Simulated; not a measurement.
# Fe2Se2O10, a composed functional: a self-consistent calculation at fixed positions

Program: an electronic-structure code (development build), plane waves with its own PAW datasets. The cell is a known structure type with other elements put in, at an estimated volume. It was generated, and needn't be a real material.

## Input

Lengths are in Å, energies in eV and positions fractional. Keys for the starting density, mixing and convergence are left out.

```yaml
crystal:
  lattice:
    - [5.1278115, 0.0, 0.0]
    - [0.0, 8.79730701, 0.0]
    - [-0.24276529, 0.0, 4.02676337]
  atoms:
    - { symbol: Fe, position: [0.0, 0.0, 0.0] }
    - { symbol: Fe, position: [0.0, 0.5, 0.0] }
    - { symbol: Se, position: [0.692, 0.25, 0.4] }
    - { symbol: Se, position: [0.308, 0.75, 0.6] }
    - { symbol: O, position: [0.769, 0.25, 0.022] }
    - { symbol: O, position: [0.231, 0.75, 0.978] }
    - { symbol: O, position: [0.886, 0.107, 0.501] }
    - { symbol: O, position: [0.114, 0.607, 0.499] }
    - { symbol: O, position: [0.114, 0.893, 0.499] }
    - { symbol: O, position: [0.886, 0.393, 0.501] }
    - { symbol: O, position: [0.285, 0.083, 0.025] }
    - { symbol: O, position: [0.715, 0.583, 0.975] }
    - { symbol: O, position: [0.715, 0.917, 0.975] }
    - { symbol: O, position: [0.285, 0.417, 0.025] }
kpoints:
  mp_grid: { grid: [4, 2, 5], shift: [0.0, 0.5, 0.0] }
magnetization:
  spin_polarized: false
scf:
  occupations: { method: cold, width: 0.0145 }
  lower_state_search: "off"
hamiltonian:
  pseudopotentials: { kind: paw }
  xc:
    exchange: { pbe: { weight: 1.0, kappa: 1.229, mu: 0.2214 } }
    correlation: { pbe: { weight: 1.0, beta: 0.0668 } }
basis:
  ecutwfc: 420
```

## Result

- Free energy: -25584.0340 eV per cell, -1827.4310 eV per atom (its zero depends on the PAW datasets)
- Energy extrapolated to zero smearing: -25584.0340 eV per cell
- Valence electrons: 124
- k-points at the start of the run: 11
- Spin: not polarised

Electrons near each atom are the smooth valence density's integral over a sphere (radii in Å: Fe 1.40, Se 1.40, O 0.95). The spheres may overlap, only waves up to 11 Å⁻¹ are summed, and the values aren't ionic charges.

| Atom | Electrons |
|---|---|
| Fe 1 | 17.13 |
| Fe 2 | 17.13 |
| Se 3 | 17.62 |
| Se 4 | 17.62 |
| O 5 | 5.83 |
| O 6 | 5.83 |
| O 7 | 5.77 |
| O 8 | 5.77 |
| O 9 | 5.77 |
| O 10 | 5.77 |
| O 11 | 5.53 |
| O 12 | 5.53 |
| O 13 | 5.53 |
| O 14 | 5.53 |

Long-wave Fourier components of the smooth valence density, as its integral over the cell times exp(-iG·r), in electrons:

| h k l | d, Å | Re | Im |
|---|---|---|---|
| 1 0 0 | 5.119 | 30.9 | 0.00 |
| 1 1 0 | 4.424 | 32.7 | 0.00 |
| 1 -1 0 | 4.424 | -32.7 | 0.00 |
| 0 2 0 | 4.399 | 5.40 | 0.00 |
| 0 0 1 | 4.027 | 15.1 | 0.00 |
| 0 1 1 | 3.661 | -16.6 | 0.00 |
| 0 1 -1 | 3.661 | 16.6 | 0.00 |
| 1 2 0 | 3.336 | 31.8 | 0.00 |
| 1 -2 0 | 3.336 | 31.8 | 0.00 |
| 1 0 -1 | 3.262 | 2.45 | 0.00 |
| 1 0 1 | 3.076 | 23.0 | 0.00 |
| 1 1 -1 | 3.058 | -27.8 | 0.00 |
| 1 -1 -1 | 3.058 | 27.8 | 0.00 |
| 0 2 1 | 2.970 | 35.3 | 0.00 |

This state isn't known to be the ground state.
